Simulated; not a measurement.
# Al8C6, PBE: a self-consistent calculation at fixed positions

Program: an electronic-structure code (development build), plane waves with its own PAW datasets. The cell is disordered. It was generated, and needn't be a real material.

## Input

Lengths are in Å, energies in eV and positions fractional. Keys for the starting density, mixing and convergence are left out.

```yaml
crystal:
  lattice:
    - [5.240863, -0.886023, -0.100179]
    - [0.352877, 5.317392, -0.145009]
    - [0.142581, 0.820675, 5.924746]
  atoms:
    - { symbol: Al, position: [0.110224, 0.001849, 0.636925] }
    - { symbol: Al, position: [0.705592, 0.212476, 0.570204] }
    - { symbol: Al, position: [0.413889, 0.673309, 0.597221] }
    - { symbol: Al, position: [0.057249, 0.835785, 0.2544] }
    - { symbol: C, position: [0.644898, 0.852048, 0.302226] }
    - { symbol: C, position: [0.501745, 0.351535, 0.848323] }
    - { symbol: C, position: [0.464943, 0.980641, 0.836771] }
    - { symbol: C, position: [0.251056, 0.527815, 0.980135] }
    - { symbol: Al, position: [0.585518, 0.458524, 0.203326] }
    - { symbol: Al, position: [0.806182, 0.138602, 0.014685] }
    - { symbol: Al, position: [0.801792, 0.678079, 0.852234] }
    - { symbol: Al, position: [0.135216, 0.38145, 0.346359] }
    - { symbol: C, position: [0.0384, 0.384145, 0.751938] }
    - { symbol: C, position: [0.39679, 0.08111, 0.343081] }
kpoints:
  mp_grid: { grid: [4, 4, 3], shift: [0.5, 0.0, 0.5] }
magnetization:
  spin_polarized: false
scf:
  occupations: { method: fermi_dirac }
  lower_state_search: "off"
hamiltonian:
  pseudopotentials: { kind: paw }
  xc: pbe
basis:
  ecutwfc: 420
```

## Result

- Free energy: -5788.4886 eV per cell, -413.4635 eV per atom (its zero depends on the PAW datasets)
- Energy extrapolated to zero smearing: -5788.4008 eV per cell
- Valence electrons: 48
- k-points at the start of the run: 24
- Spin: not polarised

Electrons near each atom are the smooth valence density's integral over a sphere (radii in Å: Al 1.40, C 1.06). The spheres may overlap, only waves up to 11 Å⁻¹ are summed, and the values aren't ionic charges.

| Atom | Electrons |
|---|---|
| Al 1 | 2.52 |
| Al 2 | 2.48 |
| Al 3 | 2.40 |
| Al 4 | 2.29 |
| C 5 | 3.54 |
| C 6 | 3.64 |
| C 7 | 3.54 |
| C 8 | 3.46 |
| Al 9 | 2.55 |
| Al 10 | 2.47 |
| Al 11 | 2.35 |
| Al 12 | 2.43 |
| C 13 | 3.60 |
| C 14 | 3.66 |

Long-wave Fourier components of the smooth valence density, as its integral over the cell times exp(-iG·r), in electrons:

| h k l | d, Å | Re | Im |
|---|---|---|---|
| 0 0 1 | 5.946 | 2.11 | 2.88 |
| 1 0 0 | 5.289 | -6.21 | -2.27 |
| 0 1 0 | 5.272 | 0.19 | -2.90 |
| 0 1 1 | 4.180 | -0.76 | -4.19 |
| 1 0 -1 | 3.965 | -2.37 | -1.85 |
| 1 0 1 | 3.938 | 0.37 | 0.57 |
| 1 -1 0 | 3.934 | -2.78 | 2.47 |
| 0 1 -1 | 3.745 | -7.52 | 3.37 |
| 1 1 0 | 3.562 | -5.45 | 2.11 |
| 1 -1 -1 | 3.421 | 0.20 | 3.63 |
| 1 -1 1 | 3.156 | -0.48 | -1.10 |
| 1 1 1 | 3.154 | 2.11 | 4.77 |
| 0 0 2 | 2.973 | -4.86 | 7.56 |
| 1 1 -1 | 2.965 | 1.39 | 1.93 |

This state isn't known to be the ground state.
